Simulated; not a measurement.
# Dy10Cu2As4, PBE: a self-consistent calculation at fixed positions

Program: an electronic-structure code (development build), plane waves with its own PAW datasets. The cell is a known structure type with other elements put in, then strained and with its atoms displaced. It was generated, and needn't be a real material.

## Input

Lengths are in Å, energies in eV and positions fractional. Keys for the starting density, mixing and convergence are left out.

```yaml
crystal:
  lattice:
    - [4.989569, 0.069881, 0.031762]
    - [-2.434265, 4.189026, -0.024431]
    - [0.110881, -0.034467, 16.952124]
  atoms:
    - { symbol: Dy, position: [0.360214, 0.715455, 0.541782] }
    - { symbol: Dy, position: [0.677572, 0.324065, 0.044823] }
    - { symbol: Dy, position: [0.34098, 0.678617, 0.949459] }
    - { symbol: Dy, position: [0.635957, 0.340735, 0.453446] }
    - { symbol: Dy, position: [0.018777, 0.985436, 0.137868] }
    - { symbol: Dy, position: [0.01581, 0.040974, 0.656986] }
    - { symbol: Dy, position: [0.021978, 0.013903, 0.342329] }
    - { symbol: Dy, position: [0.001885, 0.964809, 0.859586] }
    - { symbol: Dy, position: [0.286592, 0.658732, 0.753181] }
    - { symbol: Dy, position: [0.681002, 0.329917, 0.249212] }
    - { symbol: Cu, position: [0.295046, 0.665895, 0.249895] }
    - { symbol: Cu, position: [0.641414, 0.287676, 0.747274] }
    - { symbol: As, position: [0.296701, 0.636402, 0.380424] }
    - { symbol: As, position: [0.631342, 0.378202, 0.863024] }
    - { symbol: As, position: [0.342013, 0.700529, 0.12039] }
    - { symbol: As, position: [0.649484, 0.304199, 0.609561] }
kpoints:
  mp_grid: { grid: [4, 4, 1], shift: [0.5, 0.0, 0.5] }
magnetization:
  spin_polarized: false
scf:
  occupations: { method: fermi_dirac }
  lower_state_search: "off"
hamiltonian:
  pseudopotentials: { kind: paw }
  xc: pbe
basis:
  ecutwfc: 420
```

## Result

- Free energy: -138699.3934 eV per cell, -8668.7121 eV per atom (its zero depends on the PAW datasets)
- Energy extrapolated to zero smearing: -138695.9474 eV per cell
- Valence electrons: 298
- k-points at the start of the run: 8
- Spin: not polarised

Electrons near each atom are the smooth valence density's integral over a sphere (radii in Å: Dy 1.40, Cu 1.40, As 1.40). The spheres may overlap, only waves up to 11 Å⁻¹ are summed, and the values aren't ionic charges.

| Atom | Electrons |
|---|---|
| Dy 1 | 18.07 |
| Dy 2 | 18.04 |
| Dy 3 | 18.07 |
| Dy 4 | 18.09 |
| Dy 5 | 18.12 |
| Dy 6 | 18.05 |
| Dy 7 | 18.09 |
| Dy 8 | 18.17 |
| Dy 9 | 18.09 |
| Dy 10 | 18.07 |
| Cu 11 | 19.05 |
| Cu 12 | 19.22 |
| As 13 | 14.42 |
| As 14 | 14.71 |
| As 15 | 14.42 |
| As 16 | 14.37 |

Long-wave Fourier components of the smooth valence density, as its integral over the cell times exp(-iG·r), in electrons:

| h k l | d, Å | Re | Im |
|---|---|---|---|
| 0 0 1 | 16.951 | 1.70 | 0.62 |
| 0 0 2 | 8.476 | -30.4 | 1.91 |
| 0 0 3 | 5.650 | -3.33 | -2.05 |
| 1 0 0 | 4.349 | -24.1 | -12.4 |
| 1 -1 0 | 4.242 | -32.6 | -12.0 |
| 0 0 4 | 4.238 | -8.06 | -7.19 |
| 0 1 0 | 4.223 | -16.6 | 0.27 |
| 1 0 1 | 4.222 | -9.08 | -5.85 |
| 1 0 -1 | 4.203 | 20.4 | 7.67 |
| 1 -1 1 | 4.128 | 16.4 | 1.09 |
| 1 -1 -1 | 4.103 | -9.79 | -6.25 |
| 0 1 -1 | 4.102 | -14.8 | 6.22 |
| 0 1 1 | 4.093 | 17.6 | 12.4 |
| 1 0 2 | 3.884 | -16.8 | 5.79 |

This state isn't known to be the ground state.
